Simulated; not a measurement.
# WRbBr6, a composed functional: a self-consistent calculation at fixed positions

Program: an electronic-structure code (development build), plane waves with its own PAW datasets. The cell is a crystal's, with a point defect. It was generated, and needn't be a real material.

## Input

Lengths are in Å, energies in eV and positions fractional. Keys for the starting density, mixing and convergence are left out.

```yaml
crystal:
  lattice:
    - [0.002114, 5.152261, 5.187028]
    - [5.115477, -0.005737, 5.194879]
    - [4.97546, 5.020094, 0.134281]
  atoms:
    - { symbol: W, position: [0.977173, 0.963581, 0.024215] }
    - { symbol: Rb, position: [0.278506, 0.280101, 0.250875] }
    - { symbol: Br, position: [0.257976, 0.771795, 0.6922] }
    - { symbol: Br, position: [0.74855, 0.272218, 0.762181] }
    - { symbol: Br, position: [0.772378, 0.236425, 0.252804] }
    - { symbol: Br, position: [0.214767, 0.751261, 0.230017] }
    - { symbol: Br, position: [0.743173, 0.779596, 0.255876] }
    - { symbol: Br, position: [0.226717, 0.22503, 0.791792] }
kpoints:
  mp_grid: { grid: [3, 3, 3], shift: [0.0, 0.5, 0.0] }
magnetization:
  spin_polarized: false
scf:
  occupations: { method: gaussian, width: 0.0202 }
  lower_state_search: "off"
hamiltonian:
  pseudopotentials: { kind: paw }
  xc: { exchange: pbe, correlation: pbe }
basis:
  ecutwfc: 420
```

## Result

- Free energy: -30355.7933 eV per cell, -3794.4742 eV per atom (its zero depends on the PAW datasets)
- Energy extrapolated to zero smearing: -30355.7907 eV per cell
- Valence electrons: 65
- k-points at the start of the run: 14
- Spin: not polarised

Electrons near each atom are the smooth valence density's integral over a sphere (radii in Å: W 1.40, Rb 1.40, Br 1.40). The spheres may overlap, only waves up to 11 Å⁻¹ are summed, and the values aren't ionic charges.

| Atom | Electrons |
|---|---|
| W 1 | 12.66 |
| Rb 2 | 7.47 |
| Br 3 | 6.05 |
| Br 4 | 6.10 |
| Br 5 | 6.10 |
| Br 6 | 6.28 |
| Br 7 | 6.39 |
| Br 8 | 6.11 |

Long-wave Fourier components of the smooth valence density, as its integral over the cell times exp(-iG·r), in electrons:

| h k l | d, Å | Re | Im |
|---|---|---|---|
| 0 1 0 | 5.931 | 12.3 | -4.57 |
| 1 1 1 | 5.920 | 16.6 | 8.84 |
| 1 0 0 | 5.918 | 12.4 | -5.19 |
| 0 0 1 | 5.716 | 11.5 | -8.79 |
| 1 1 0 | 5.121 | 14.3 | 4.70 |
| 1 0 1 | 5.086 | 14.6 | -0.10 |
| 0 1 1 | 5.042 | 14.1 | -1.56 |
| 2 1 1 | 3.655 | 5.49 | -1.42 |
| 1 2 1 | 3.645 | 4.30 | 1.42 |
| 1 -1 0 | 3.631 | 6.16 | -0.81 |
| 0 1 -1 | 3.564 | 5.30 | 0.68 |
| 1 0 -1 | 3.543 | 6.19 | 2.56 |
| 1 1 2 | 3.532 | 6.58 | -5.11 |
| 2 2 1 | 3.120 | 3.53 | 1.43 |

This state isn't known to be the ground state.
